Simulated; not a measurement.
# SmRu2Si2, r2SCAN: a self-consistent calculation at fixed positions

Program: an electronic-structure code (development build), plane waves with its own PAW datasets. The cell is a known structure type with other elements put in, at an estimated volume. It was generated, and needn't be a real material.

## Input

Lengths are in Å, energies in eV and positions fractional. Keys for the starting density, mixing and convergence are left out.

```yaml
crystal:
  lattice:
    - [0.0, 4.2337988, 0.0]
    - [4.2337988, 0.0, 0.0]
    - [2.1168994, 2.1168994, -4.81695907]
  atoms:
    - { symbol: Sm, position: [0.0, 0.0, 0.0] }
    - { symbol: Ru, position: [0.75, 0.25, 0.5] }
    - { symbol: Ru, position: [0.25, 0.75, 0.5] }
    - { symbol: Si, position: [0.354, 0.354, 0.292] }
    - { symbol: Si, position: [0.646, 0.646, 0.708] }
kpoints:
  mp_grid: { grid: [5, 5, 4], shift: [0.0, 0.0, 0.0] }
magnetization:
  spin_polarized: false
scf:
  occupations: { method: tetrahedron }
hamiltonian:
  pseudopotentials: { kind: paw }
  xc: r2scan
basis:
  ecutwfc: 500
```

## Result

- Free energy: -21317.1244 eV per cell, -4263.4249 eV per atom (its zero depends on the PAW datasets)
- Valence electrons: 56
- k-points at the start of the run: 51 (the crystal's symmetry wasn't imposed)
- Spin: not polarised

Electrons near each atom are the smooth valence density's integral over a sphere (radii in Å: Sm 1.40, Ru 1.40, Si 1.40). The spheres may overlap, only waves up to 11 Å⁻¹ are summed, and the values aren't ionic charges.

| Atom | Electrons |
|---|---|
| Sm 1 | 13.67 |
| Ru 2 | 15.56 |
| Ru 3 | 15.56 |
| Si 4 | 3.99 |
| Si 5 | 3.99 |

Long-wave Fourier components of the smooth valence density, as its integral over the cell times exp(-iG·r), in electrons:

| h k l | d, Å | Re | Im |
|---|---|---|---|
| 0 0 1 | 4.817 | -15.3 | 0.00 |
| 0 1 0 | 3.876 | 8.41 | 0.00 |
| 0 1 1 | 3.876 | 8.41 | 0.00 |
| 1 0 0 | 3.876 | 8.41 | 0.00 |
| 1 0 1 | 3.876 | 8.41 | 0.00 |
| 1 1 1 | 2.994 | -8.60 | 0.00 |
| 1 -1 0 | 2.994 | -8.61 | 0.00 |
| 0 1 2 | 2.559 | 8.44 | 0.00 |
| 0 1 -1 | 2.559 | 8.44 | 0.00 |
| 1 0 2 | 2.559 | 8.44 | 0.00 |
| 1 0 -1 | 2.559 | 8.44 | 0.00 |
| 1 1 0 | 2.543 | 23.2 | 0.00 |
| 1 1 2 | 2.543 | 23.2 | 0.00 |
| 1 -1 1 | 2.543 | 23.2 | 0.00 |

This state isn't known to be the ground state.
